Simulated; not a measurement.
# B10Lu5, a composed functional: a self-consistent calculation at fixed positions

Program: an electronic-structure code (development build), plane waves with its own PAW datasets. The cell is a slab in vacuum. It was generated, and needn't be a real material.

## Input

Lengths are in Å, energies in eV and positions fractional. Keys for the starting density, mixing and convergence are left out.

```yaml
crystal:
  lattice:
    - [4.899153, 0.0, 0.0]
    - [-1.072276, 3.057232, 0.0]
    - [0.0, 0.0, 26.52634647]
  atoms:
    - { symbol: B, position: [0.76655, 0.10907, 0.34282125] }
    - { symbol: B, position: [0.036396, 0.702365, 0.42007917] }
    - { symbol: B, position: [0.340901, 0.380778, 0.50969424] }
    - { symbol: B, position: [0.726395, 0.104311, 0.59456428] }
    - { symbol: B, position: [0.960373, 0.708869, 0.67956386] }
    - { symbol: B, position: [0.601057, 0.569198, 0.32043614] }
    - { symbol: B, position: [0.905535, 0.210976, 0.40097123] }
    - { symbol: B, position: [0.301651, 0.862312, 0.47625684] }
    - { symbol: B, position: [0.617321, 0.569562, 0.56760486] }
    - { symbol: B, position: [0.898749, 0.167468, 0.65044341] }
    - { symbol: Lu, position: [0.138853, 0.772458, 0.33401579] }
    - { symbol: Lu, position: [0.470056, 0.509689, 0.41972571] }
    - { symbol: Lu, position: [0.844567, 0.132581, 0.50171923] }
    - { symbol: Lu, position: [0.12786, 0.809402, 0.58493953] }
    - { symbol: Lu, position: [0.471968, 0.479441, 0.6627671] }
kpoints:
  mp_grid: { grid: [4, 6, 1], shift: [0.5, 0.5, 0.0] }
magnetization:
  spin_polarized: false
scf:
  occupations: { method: fermi_dirac }
  lower_state_search: "off"
hamiltonian:
  pseudopotentials: { kind: paw }
  xc:
    exchange: { pbe: { weight: 1.0, kappa: 1.163, mu: 0.1713 } }
    correlation: pbesol
efield:
  axis: 3
  dipole_correction: true
basis:
  ecutwfc: 420
```

## Result

- Free energy: -74975.8471 eV per cell, -4998.3898 eV per atom (its zero depends on the PAW datasets)
- Energy extrapolated to zero smearing: -74975.7372 eV per cell
- Valence electrons: 155
- k-points at the start of the run: 12
- Spin: not polarised

Electrons near each atom are the smooth valence density's integral over a sphere (radii in Å: B 1.15, Lu 1.40). The spheres may overlap, only waves up to 11 Å⁻¹ are summed, and the values aren't ionic charges.

| Atom | Electrons |
|---|---|
| B 1 | 3.19 |
| B 2 | 3.27 |
| B 3 | 3.04 |
| B 4 | 3.27 |
| B 5 | 2.82 |
| B 6 | 2.71 |
| B 7 | 3.34 |
| B 8 | 3.13 |
| B 9 | 3.06 |
| B 10 | 3.22 |
| Lu 11 | 23.25 |
| Lu 12 | 23.38 |
| Lu 13 | 23.27 |
| Lu 14 | 23.32 |
| Lu 15 | 23.15 |

Long-wave Fourier components of the smooth valence density, as the integral over the cell of the density times exp(-iG·r), in electrons:

| h k l | d, Å | Re | Im |
|---|---|---|---|
| 0 0 1 | 26.526 | -115 | 0.04 |
| 0 0 2 | 13.263 | 31.4 | -0.97 |
| 0 0 3 | 8.842 | 28.9 | 1.83 |
| 0 0 4 | 6.632 | -30.0 | -0.68 |
| 0 0 5 | 5.305 | -3.92 | -2.49 |
| 1 0 0 | 4.623 | 1.16 | -15.3 |
| 1 0 1 | 4.554 | -8.56 | -3.18 |
| 1 0 -1 | 4.554 | 1.85 | 16.0 |
| 0 0 6 | 4.421 | 23.8 | 4.97 |
| 1 0 2 | 4.365 | 10.7 | 12.9 |
| 1 0 -2 | 4.365 | 5.60 | 12.8 |
| 1 0 3 | 4.097 | -5.07 | -0.52 |
| 1 0 -3 | 4.097 | -18.7 | -53.5 |
| 1 0 4 | 3.792 | -1.54 | -20.0 |

This state isn't known to be the ground state.
